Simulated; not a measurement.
# Pd2Se2Tl4, PBE with spin-orbit coupling: a self-consistent calculation at fixed positions

Program: an electronic-structure code (development build), plane waves with its own PAW datasets. The cell is a known structure type with other elements put in, then strained and with its atoms displaced. It was generated, and needn't be a real material.

## Input

Lengths are in Å, energies in eV and positions fractional. Keys for the starting density, mixing and convergence are left out.

```yaml
crystal:
  lattice:
    - [4.417495, 0.021079, -0.056166]
    - [2.183321, -5.30712, -0.055615]
    - [0.102083, -0.041482, -8.032113]
  atoms:
    - { symbol: Pd, position: [0.290698, 0.427967, 0.746162], spin: 1, spin_axis: [0.01271, -0.00516, -0.99991] }
    - { symbol: Pd, position: [0.726559, 0.55377, 0.251456], spin: 1, spin_axis: [0.01271, -0.00516, -0.99991] }
    - { symbol: Se, position: [0.560853, 0.865604, 0.751932] }
    - { symbol: Se, position: [0.440417, 0.131258, 0.244856] }
    - { symbol: Tl, position: [0.1604, 0.712012, 0.448506] }
    - { symbol: Tl, position: [0.86323, 0.278237, 0.948135] }
    - { symbol: Tl, position: [0.86563, 0.294935, 0.551807] }
    - { symbol: Tl, position: [0.131088, 0.714303, 0.050963] }
kpoints:
  mp_grid: { grid: [5, 4, 3], shift: [0.5, 0.0, 0.5] }
magnetization:
  noncollinear: true
  spin_orbit: true
scf:
  occupations: { method: fermi_dirac, width: 0.0462 }
hamiltonian:
  pseudopotentials: { kind: paw_fr }
  xc: pbe
basis:
  ecutwfc: 420
```

## Result

- Free energy: -70807.9025 eV per cell, -8850.9878 eV per atom (its zero depends on the PAW datasets)
- Energy extrapolated to zero smearing: -70807.8889 eV per cell
- Valence electrons: 120
- k-points at the start of the run: 60
- Spin: spinor wavefunctions, with every site's spin moment under 0.01 μB

Electrons near each atom are the smooth valence density's integral over a sphere (radii in Å: Pd 1.40, Se 1.40, Tl 1.40). The spheres may overlap, only waves up to 11 Å⁻¹ are summed, and the values aren't ionic charges.

| Atom | Electrons |
|---|---|
| Pd 1 | 17.23 |
| Pd 2 | 17.23 |
| Se 3 | 14.75 |
| Se 4 | 14.75 |
| Tl 5 | 11.30 |
| Tl 6 | 11.29 |
| Tl 7 | 11.31 |
| Tl 8 | 11.29 |

Long-wave Fourier components of the smooth valence density, as its integral over the cell times exp(-iG·r), in electrons:

| h k l | d, Å | Re | Im |
|---|---|---|---|
| 0 0 1 | 8.030 | 0.12 | 0.09 |
| 0 1 0 | 5.317 | -19.2 | -1.44 |
| 0 1 1 | 4.455 | 5.24 | 0.20 |
| 0 1 -1 | 4.412 | -1.44 | -0.71 |
| 1 0 0 | 4.093 | -6.77 | -0.26 |
| 1 1 0 | 4.065 | -6.75 | -0.85 |
| 0 0 2 | 4.015 | -25.0 | -0.88 |
| 1 0 1 | 3.676 | 9.63 | -0.02 |
| 1 1 1 | 3.667 | -7.74 | 1.06 |
| 1 0 -1 | 3.618 | -8.25 | 2.10 |
| 1 1 -1 | 3.587 | 6.37 | 1.51 |
| 0 1 2 | 3.220 | 1.08 | 1.61 |
| 0 1 -2 | 3.188 | 3.04 | 0.81 |
| 1 1 2 | 2.896 | 37.3 | 1.19 |

This state isn't known to be the ground state.
